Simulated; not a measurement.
# Y4Rh12B4, r2SCAN: a self-consistent calculation at fixed positions

Program: an electronic-structure code (development build), plane waves with its own PAW datasets. The cell is strained, with displaced atoms. It was generated, and needn't be a real material.

## Input

Lengths are in Å, energies in eV and positions fractional. Keys for the starting density, mixing and convergence are left out.

```yaml
crystal:
  lattice:
    - [4.309335, 0.003387, -4.320429]
    - [-0.009879, 8.536544, -0.016654]
    - [4.269442, -0.013266, 4.280537]
  atoms:
    - { symbol: "Y", position: [0.002603, 0.999024, 0.999786] }
    - { symbol: "Y", position: [0.998979, 0.495217, 0.995879] }
    - { symbol: "Y", position: [0.500732, 0.999995, 0.505264] }
    - { symbol: "Y", position: [0.48771, 0.504804, 0.492838] }
    - { symbol: Rh, position: [0.24436, 0.257092, 0.74398] }
    - { symbol: Rh, position: [0.249138, 0.747984, 0.74554] }
    - { symbol: Rh, position: [0.759418, 0.252281, 0.239408] }
    - { symbol: Rh, position: [0.745701, 0.74847, 0.251687] }
    - { symbol: Rh, position: [0.995844, 0.004646, 0.509576] }
    - { symbol: Rh, position: [0.007999, 0.501155, 0.496735] }
    - { symbol: Rh, position: [0.502474, 0.999261, 6.0e-06] }
    - { symbol: Rh, position: [0.501811, 0.495244, 0.005317] }
    - { symbol: Rh, position: [0.243913, 0.255691, 0.253584] }
    - { symbol: Rh, position: [0.255897, 0.74382, 0.244282] }
    - { symbol: Rh, position: [0.742244, 0.253596, 0.745635] }
    - { symbol: Rh, position: [0.748017, 0.748848, 0.752566] }
    - { symbol: B, position: [0.994007, 0.243109, 0.493862] }
    - { symbol: B, position: [0.003993, 0.751895, 0.504691] }
    - { symbol: B, position: [0.497762, 0.246792, 0.001761] }
    - { symbol: B, position: [0.503668, 0.74839, 0.000964] }
kpoints:
  mp_grid: { grid: [3, 2, 3], shift: [0.5, 0.5, 0.5] }
magnetization:
  spin_polarized: false
scf:
  occupations: { method: gaussian, width: 0.047 }
  lower_state_search: "off"
hamiltonian:
  pseudopotentials: { kind: paw }
  xc: r2scan
basis:
  ecutwfc: 500
```

## Result

- Free energy: -93063.6031 eV per cell, -4653.1802 eV per atom (its zero depends on the PAW datasets)
- Energy extrapolated to zero smearing: -93063.5822 eV per cell
- Valence electrons: 260
- k-points at the start of the run: 9
- Spin: not polarised

Electrons near each atom are the smooth valence density's integral over a sphere (radii in Å: Y 1.40, Rh 1.40, B 1.15). The spheres may overlap, only waves up to 11 Å⁻¹ are summed, and the values aren't ionic charges.

| Atom | Electrons |
|---|---|
| Y 1 | 8.83 |
| Y 2 | 8.87 |
| Y 3 | 8.83 |
| Y 4 | 8.88 |
| Rh 5 | 16.34 |
| Rh 6 | 16.37 |
| Rh 7 | 16.38 |
| Rh 8 | 16.34 |
| Rh 9 | 16.40 |
| Rh 10 | 16.34 |
| Rh 11 | 16.36 |
| Rh 12 | 16.37 |
| Rh 13 | 16.37 |
| Rh 14 | 16.36 |
| Rh 15 | 16.34 |
| Rh 16 | 16.35 |
| B 17 | 3.27 |
| B 18 | 3.14 |
| B 19 | 3.17 |
| B 20 | 3.21 |

Long-wave Fourier components of the smooth valence density, as its integral over the cell times exp(-iG·r), in electrons:

| h k l | d, Å | Re | Im |
|---|---|---|---|
| 0 1 0 | 8.537 | -2.80 | -0.67 |
| 1 0 0 | 6.102 | 0.20 | -0.65 |
| 0 0 1 | 6.046 | -0.08 | 0.19 |
| 1 1 0 | 4.967 | 0.14 | 0.14 |
| 1 -1 0 | 4.962 | -0.02 | 5.36 |
| 0 1 -1 | 4.944 | 0.09 | -2.22 |
| 0 1 1 | 4.923 | -0.17 | 2.23 |
| 1 0 -1 | 4.300 | -32.5 | 1.89 |
| 1 0 1 | 4.289 | -32.6 | 3.03 |
| 0 2 0 | 4.268 | -32.5 | 1.10 |
| 1 1 -1 | 3.847 | 2.87 | -1.03 |
| 1 -1 1 | 3.836 | 1.32 | -2.39 |
| 1 -1 -1 | 3.834 | -3.76 | -2.10 |
| 1 1 1 | 3.829 | -0.97 | -1.09 |

This state isn't known to be the ground state.
